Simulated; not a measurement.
# Li2SnAgPd2Pr, a composed functional: a self-consistent calculation at fixed positions

Program: an electronic-structure code (development build), plane waves with its own PAW datasets. The cell is a stack of two films. It was generated, and needn't be a real material.

## Input

Lengths are in Å, energies in eV and positions fractional. Keys for the starting density, mixing and convergence are left out.

```yaml
crystal:
  lattice:
    - [4.419157, 0.016263, 0.039966]
    - [-0.016263, -4.394215, 0.034166]
    - [0.078836, -0.067393, 8.755776]
  atoms:
    - { symbol: Li, position: [0.145791, 0.332609, 0.11825], spin: 0.0 }
    - { symbol: Li, position: [0.639702, 0.825475, 0.120681], spin: 0.0 }
    - { symbol: Sn, position: [0.151816, 0.835629, 0.325707], spin: 0.0 }
    - { symbol: Ag, position: [0.657456, 0.333647, 0.315764], spin: 0.0 }
    - { symbol: Pd, position: [0.911306, 0.757641, 0.578892], spin: 1.0 }
    - { symbol: Pd, position: [0.343161, 0.216344, 0.550953], spin: 1.0 }
    - { symbol: Pr, position: [0.838372, 0.209385, 0.821768], spin: 2.0 }
kpoints:
  mp_grid: { grid: [4, 4, 2], shift: [0.0, 0.0, 0.5] }
magnetization:
  spin_polarized: true
scf:
  occupations: { method: fermi_dirac }
hamiltonian:
  pseudopotentials: { kind: paw }
  xc: { exchange: r2scan, correlation: pbesol }
basis:
  ecutwfc: 500
```

## Result

- Free energy: -35018.1368 eV per cell, -5002.5910 eV per atom (its zero depends on the PAW datasets)
- Energy extrapolated to zero smearing: -35018.0422 eV per cell
- Valence electrons: 88
- k-points at the start of the run: 16
- Spin: collinear
- Total spin moment of the cell: about 3.2 μB

Electrons near each atom are the smooth valence density's integral over a sphere (radii in Å: Li 1.40, Sn 1.40, Ag 1.40, Pd 1.40, Pr 1.40). The spheres may overlap, only waves up to 11 Å⁻¹ are summed, and the values aren't ionic charges. The spin moments are the program's own, from other spheres that don't overlap.

| Atom | Electrons | Spin moment, μB |
|---|---|---|
| Li 1 | 2.65 | 0.03 |
| Li 2 | 2.65 | 0.03 |
| Sn 3 | 12.30 | 0.01 |
| Ag 4 | 18.09 | 0.00 |
| Pd 5 | 17.27 | -0.04 |
| Pd 6 | 17.23 | -0.03 |
| Pr 7 | 10.42 | 2.56 |

Long-wave Fourier components of the smooth valence density, as its integral over the cell times exp(-iG·r), in electrons:

| h k l | d, Å | Re | Im |
|---|---|---|---|
| 0 0 1 | 8.754 | -35.4 | -7.95 |
| 1 0 0 | 4.418 | 6.25 | 6.97 |
| 0 1 0 | 4.394 | 3.42 | -12.1 |
| 0 0 2 | 4.377 | -1.93 | 0.94 |
| 1 0 1 | 3.974 | -2.28 | 15.4 |
| 0 1 1 | 3.952 | -1.79 | 4.06 |
| 1 0 -1 | 3.916 | 0.75 | -3.18 |
| 0 1 -1 | 3.903 | -2.08 | -6.55 |
| 1 0 2 | 3.138 | -6.82 | -14.5 |
| 1 -1 0 | 3.127 | 3.29 | -30.1 |
| 0 1 2 | 3.125 | 13.3 | 2.02 |
| 1 1 0 | 3.104 | 6.44 | 13.8 |
| 1 0 -2 | 3.082 | 7.44 | -7.66 |
| 0 1 -2 | 3.077 | -6.58 | 6.11 |

This state isn't known to be the ground state. An open f shell has many self-consistent states, and a run often ends in a higher one.
